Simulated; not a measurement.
# SmCl2, PBE +U: a self-consistent calculation at fixed positions

Program: an electronic-structure code (development build), plane waves with its own PAW datasets. The cell is a known structure type with other elements put in, at an estimated volume. It was generated, and needn't be a real material.

## Input

Lengths are in Å, energies in eV and positions fractional. Keys for the starting density, mixing and convergence are left out.

```yaml
crystal:
  lattice:
    - [0.0, 3.47677108, 3.47677108]
    - [3.47677108, 0.0, 3.47677108]
    - [3.47677108, 3.47677108, 0.0]
  atoms:
    - { symbol: Sm, position: [0.0, 0.0, 0.0], spin: -4.37 }
    - { symbol: Cl, position: [0.25, 0.25, 0.25] }
    - { symbol: Cl, position: [0.75, 0.75, 0.75] }
kpoints:
  mp_grid: { grid: [5, 5, 5], shift: [0.0, 0.0, 0.0] }
magnetization:
  spin_polarized: true
scf:
  occupations: { method: gaussian, width: 0.0351 }
  lower_state_search: "off"
hamiltonian:
  pseudopotentials: { kind: paw }
  xc: pbe
  hubbard:
    projectors: all-electron-ortho-atomic
    sites: [{ species: Sm, l: f, u_eff: 6.69 }]
basis:
  ecutwfc: 420
```

## Result

- Free energy: -10410.3518 eV per cell, -3470.1173 eV per atom (its zero depends on the PAW datasets)
- Valence electrons: 30
- Spin: collinear
- Total spin moment of the cell: about -6.0 μB

Electrons near each atom are the smooth valence density's integral over a sphere (radii in Å: Sm 1.40, Cl 1.28). The spheres may overlap, only waves up to 11 Å⁻¹ are summed, and the values aren't ionic charges. The spin moments are the program's own, from other spheres that don't overlap.

| Atom | Electrons | Spin moment, μB |
|---|---|---|
| Sm 1 | 13.75 | -5.89 |
| Cl 2 | 6.27 | 0.01 |
| Cl 3 | 6.27 | 0.01 |

Eigenvalues of the Hubbard occupation matrices (spin up; spin down):

- Sm 1 4f: 0.00 0.00 0.00 0.00 0.00 0.00 0.00; 0.01 1.00 1.00 1.00 1.00 1.00 1.00

Long-wave Fourier components of the smooth valence density, as the integral over the cell of the density times exp(-iG·r), in electrons:

| h k l | d, Å | Re | Im |
|---|---|---|---|
| 0 0 1 | 4.015 | 11.0 | 0.00 |
| 0 1 0 | 4.015 | 11.0 | 0.00 |
| 1 0 0 | 4.015 | 11.0 | 0.00 |
| 1 1 1 | 4.015 | 11.0 | 0.00 |
| 0 1 1 | 3.477 | 1.48 | 0.00 |
| 1 0 1 | 3.477 | 1.48 | 0.00 |
| 1 1 0 | 3.477 | 1.48 | 0.00 |
| 1 2 1 | 2.458 | 12.2 | 0.00 |
| 2 1 1 | 2.458 | 12.2 | 0.00 |
| 0 1 -1 | 2.458 | 12.2 | 0.00 |
| 1 0 -1 | 2.458 | 12.2 | 0.00 |
| 1 1 2 | 2.458 | 12.2 | 0.00 |
| 1 -1 0 | 2.458 | 12.2 | 0.00 |
| 0 1 2 | 2.097 | 5.76 | 0.00 |

This state isn't known to be the ground state. An open f shell has many self-consistent states, and a run often ends in a higher one.
